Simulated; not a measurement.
# Cs2Ni2Cl6, r2SCAN: a self-consistent calculation at fixed positions

Program: an electronic-structure code (development build), plane waves with its own PAW datasets. The cell is disordered. It was generated, and needn't be a real material.

## Input

Lengths are in Å, energies in eV and positions fractional. Keys for the starting density, mixing and convergence are left out.

```yaml
crystal:
  lattice:
    - [7.322435, 0.942455, 0.81584]
    - [-1.262295, 4.884861, -0.381866]
    - [-0.398407, -0.445051, 7.381647]
  atoms:
    - { symbol: Cs, position: [0.941727, 0.26839, 0.888726] }
    - { symbol: Cs, position: [0.125952, 0.974237, 0.356017] }
    - { symbol: Ni, position: [0.681644, 0.753473, 0.102784] }
    - { symbol: Ni, position: [0.656873, 0.895447, 0.471118] }
    - { symbol: Cl, position: [0.376454, 0.212754, 0.752887] }
    - { symbol: Cl, position: [0.574302, 0.22372, 0.173808] }
    - { symbol: Cl, position: [0.841751, 0.449001, 0.485339] }
    - { symbol: Cl, position: [0.323465, 0.472053, 0.120857] }
    - { symbol: Cl, position: [0.621479, 0.585509, 0.729608] }
    - { symbol: Cl, position: [0.394321, 0.871361, 0.958841] }
kpoints:
  mp_grid: { grid: [3, 4, 3], shift: [0.5, 0.0, 0.0] }
magnetization:
  spin_polarized: false
scf:
  occupations: { method: methfessel_paxton, width: 0.014 }
  lower_state_search: "off"
hamiltonian:
  pseudopotentials: { kind: paw }
  xc: r2scan
basis:
  ecutwfc: 500
```

## Result

- Free energy: -29563.7529 eV per cell, -2956.3753 eV per atom (its zero depends on the PAW datasets)
- Energy extrapolated to zero smearing: -29563.7528 eV per cell
- Valence electrons: 96
- k-points at the start of the run: 19
- Spin: not polarised

Electrons near each atom are the smooth valence density's integral over a sphere (radii in Å: Cs 1.40, Ni 1.38, Cl 1.28). The spheres may overlap, only waves up to 11 Å⁻¹ are summed, and the values aren't ionic charges.

| Atom | Electrons |
|---|---|
| Cs 1 | 6.69 |
| Cs 2 | 6.69 |
| Ni 3 | 17.02 |
| Ni 4 | 16.88 |
| Cl 5 | 6.16 |
| Cl 6 | 6.20 |
| Cl 7 | 6.20 |
| Cl 8 | 6.23 |
| Cl 9 | 6.20 |
| Cl 10 | 6.16 |

Long-wave Fourier components of the smooth valence density, as its integral over the cell times exp(-iG·r), in electrons:

| h k l | d, Å | Re | Im |
|---|---|---|---|
| 1 0 0 | 7.359 | -23.6 | 25.6 |
| 0 0 1 | 7.348 | 4.40 | -10.8 |
| 1 0 1 | 5.289 | 0.81 | -5.72 |
| 1 0 -1 | 5.115 | -12.7 | -11.0 |
| 0 1 0 | 4.983 | 8.59 | 14.3 |
| 1 -1 0 | 4.393 | 14.2 | 14.8 |
| 0 1 -1 | 4.363 | -21.0 | 6.27 |
| 1 -1 1 | 3.989 | 10.9 | -4.45 |
| 0 1 1 | 3.921 | 1.27 | -4.67 |
| 1 1 0 | 3.902 | -25.0 | -10.4 |
| 2 0 0 | 3.679 | -13.1 | -17.8 |
| 0 0 2 | 3.674 | 14.5 | -6.68 |
| 1 -1 -1 | 3.584 | 0.89 | 4.93 |
| 1 1 -1 | 3.554 | -3.47 | -9.32 |

This state isn't known to be the ground state.
